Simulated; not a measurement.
# Li4Ge2Zr, ωPBEh: a self-consistent calculation at fixed positions

Program: an electronic-structure code (development build), plane waves with its own PAW datasets. The cell is strained, with displaced atoms. It was generated, and needn't be a real material.

## Input

Lengths are in Å, energies in eV and positions fractional. Keys for the starting density, mixing and convergence are left out.

```yaml
crystal:
  lattice:
    - [4.648575, -0.003599, 0.023483]
    - [-2.327404, 4.081728, -0.021254]
    - [-2.295181, 1.347675, 6.030118]
  atoms:
    - { symbol: Li, position: [0.765686, 0.2172, 0.370537] }
    - { symbol: Li, position: [0.20462, 0.751085, 0.645642] }
    - { symbol: Li, position: [0.943496, 0.11874, 0.786189] }
    - { symbol: Li, position: [0.072657, 0.928226, 0.210415] }
    - { symbol: Ge, position: [0.625248, 0.396381, 0.864174] }
    - { symbol: Ge, position: [0.347706, 0.636456, 0.098915] }
    - { symbol: Zr, position: [0.471765, 0.499483, 0.482801] }
kpoints:
  mp_grid: { grid: [3, 3, 2], shift: [0, 0, 0] }
magnetization:
  spin_polarized: false
scf:
  occupations: { method: fermi_dirac }
hamiltonian:
  pseudopotentials: { kind: paw }
  xc: wpbeh
basis:
  ecutwfc: 420
```

## Result

The hybrid ran on the mesh above. Its free energy and density were then corrected to a 5×5×3 mesh, by adding the change that a PBE run showed between the two meshes.

- Free energy: -13593.4400 eV per cell, -1941.9200 eV per atom (its zero depends on the PAW datasets)
- Valence electrons: 52
- k-points at the start of the run: 10
- Spin: not polarised

Electrons near each atom are the smooth valence density's integral over a sphere (radii in Å: Li 1.40, Ge 1.40, Zr 1.40). The spheres may overlap, only waves up to 11 Å⁻¹ are summed, and the values aren't ionic charges.

| Atom | Electrons |
|---|---|
| Li 1 | 2.87 |
| Li 2 | 2.91 |
| Li 3 | 2.80 |
| Li 4 | 2.76 |
| Ge 5 | 13.03 |
| Ge 6 | 13.05 |
| Zr 7 | 10.34 |

Long-wave Fourier components of the smooth valence density, as its integral over the cell times exp(-iG·r), in electrons:

| h k l | d, Å | Re | Im |
|---|---|---|---|
| 0 0 1 | 6.045 | 6.43 | 1.28 |
| 0 1 0 | 3.984 | -20.0 | 1.21 |
| 1 0 0 | 3.945 | -17.1 | -2.75 |
| 1 -1 -1 | 3.936 | -17.6 | -1.18 |
| 0 1 1 | 3.714 | 5.21 | 0.19 |
| 1 -1 0 | 3.707 | 4.21 | 1.30 |
| 1 0 -1 | 3.679 | 6.98 | -0.23 |
| 0 1 -1 | 3.040 | -11.9 | 4.21 |
| 1 0 1 | 3.024 | -11.6 | -2.06 |
| 0 0 2 | 3.022 | 3.27 | 1.58 |
| 1 -1 -2 | 3.001 | -12.3 | 0.71 |
| 1 -1 1 | 2.714 | 6.56 | 1.60 |
| 0 1 2 | 2.704 | 7.73 | 0.55 |
| 1 0 -2 | 2.689 | 8.42 | -0.86 |

This state isn't known to be the ground state.
